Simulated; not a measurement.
# YbBa2OsO6, PBE: a self-consistent calculation at fixed positions

Program: an electronic-structure code (development build), plane waves with its own PAW datasets. The cell is disordered. It was generated, and needn't be a real material.

## Input

Lengths are in Å, energies in eV and positions fractional. Keys for the starting density, mixing and convergence are left out.

```yaml
crystal:
  lattice:
    - [5.501033, -0.786178, 0.268549]
    - [-0.929986, 5.919471, -1.338791]
    - [1.050021, -0.737362, 5.264558]
  atoms:
    - { symbol: Yb, position: [0.339425, 0.106793, 0.108272] }
    - { symbol: Ba, position: [0.39017, 0.793899, 0.451722] }
    - { symbol: Ba, position: [0.55624, 0.424205, 0.690121] }
    - { symbol: Os, position: [0.054586, 0.605859, 0.908064] }
    - { symbol: O, position: [0.848224, 0.142129, 0.642172] }
    - { symbol: O, position: [0.7019, 0.933404, 0.831608] }
    - { symbol: O, position: [0.738161, 0.077153, 0.211828] }
    - { symbol: O, position: [0.022085, 0.001705, 0.822781] }
    - { symbol: O, position: [0.170983, 0.418491, 0.100543] }
    - { symbol: O, position: [0.971588, 0.269182, 0.391108] }
kpoints:
  mp_grid: { grid: [4, 3, 4], shift: [0.5, 0.5, 0.0] }
magnetization:
  spin_polarized: false
scf:
  occupations: { method: fermi_dirac }
  lower_state_search: "off"
hamiltonian:
  pseudopotentials: { kind: paw }
  xc: pbe
basis:
  ecutwfc: 420
```

## Result

- Free energy: -40468.4431 eV per cell, -4046.8443 eV per atom (its zero depends on the PAW datasets)
- Energy extrapolated to zero smearing: -40468.2850 eV per cell
- Valence electrons: 96
- k-points at the start of the run: 24
- Spin: not polarised

Electrons near each atom are the smooth valence density's integral over a sphere (radii in Å: Yb 1.40, Ba 1.40, Os 1.40, O 0.95). The spheres may overlap, only waves up to 11 Å⁻¹ are summed, and the values aren't ionic charges.

| Atom | Electrons |
|---|---|
| Yb 1 | 22.14 |
| Ba 2 | 7.51 |
| Ba 3 | 7.53 |
| Os 4 | 14.56 |
| O 5 | 5.43 |
| O 6 | 5.46 |
| O 7 | 5.45 |
| O 8 | 5.41 |
| O 9 | 5.55 |
| O 10 | 5.44 |

Long-wave Fourier components of the smooth valence density, as its integral over the cell times exp(-iG·r), in electrons:

| h k l | d, Å | Re | Im |
|---|---|---|---|
| 0 1 0 | 5.554 | 14.9 | -13.9 |
| 1 0 0 | 5.239 | 4.46 | -13.4 |
| 0 0 1 | 4.959 | 21.3 | 0.17 |
| 0 1 -1 | 4.481 | 18.2 | 7.70 |
| 1 -1 0 | 4.324 | -10.1 | 0.05 |
| 1 -1 1 | 4.150 | -3.39 | -14.0 |
| 1 0 1 | 3.944 | -9.93 | -6.81 |
| 1 1 0 | 3.446 | -11.7 | 4.82 |
| 1 0 -1 | 3.335 | 16.0 | -25.2 |
| 0 1 1 | 3.221 | -7.58 | -9.43 |
| 1 1 -1 | 2.957 | -14.9 | -3.00 |
| 1 -2 1 | 2.928 | -0.74 | -3.04 |
| 0 2 -1 | 2.843 | 22.5 | -21.9 |
| 0 2 0 | 2.777 | 11.2 | -19.2 |

This state isn't known to be the ground state.
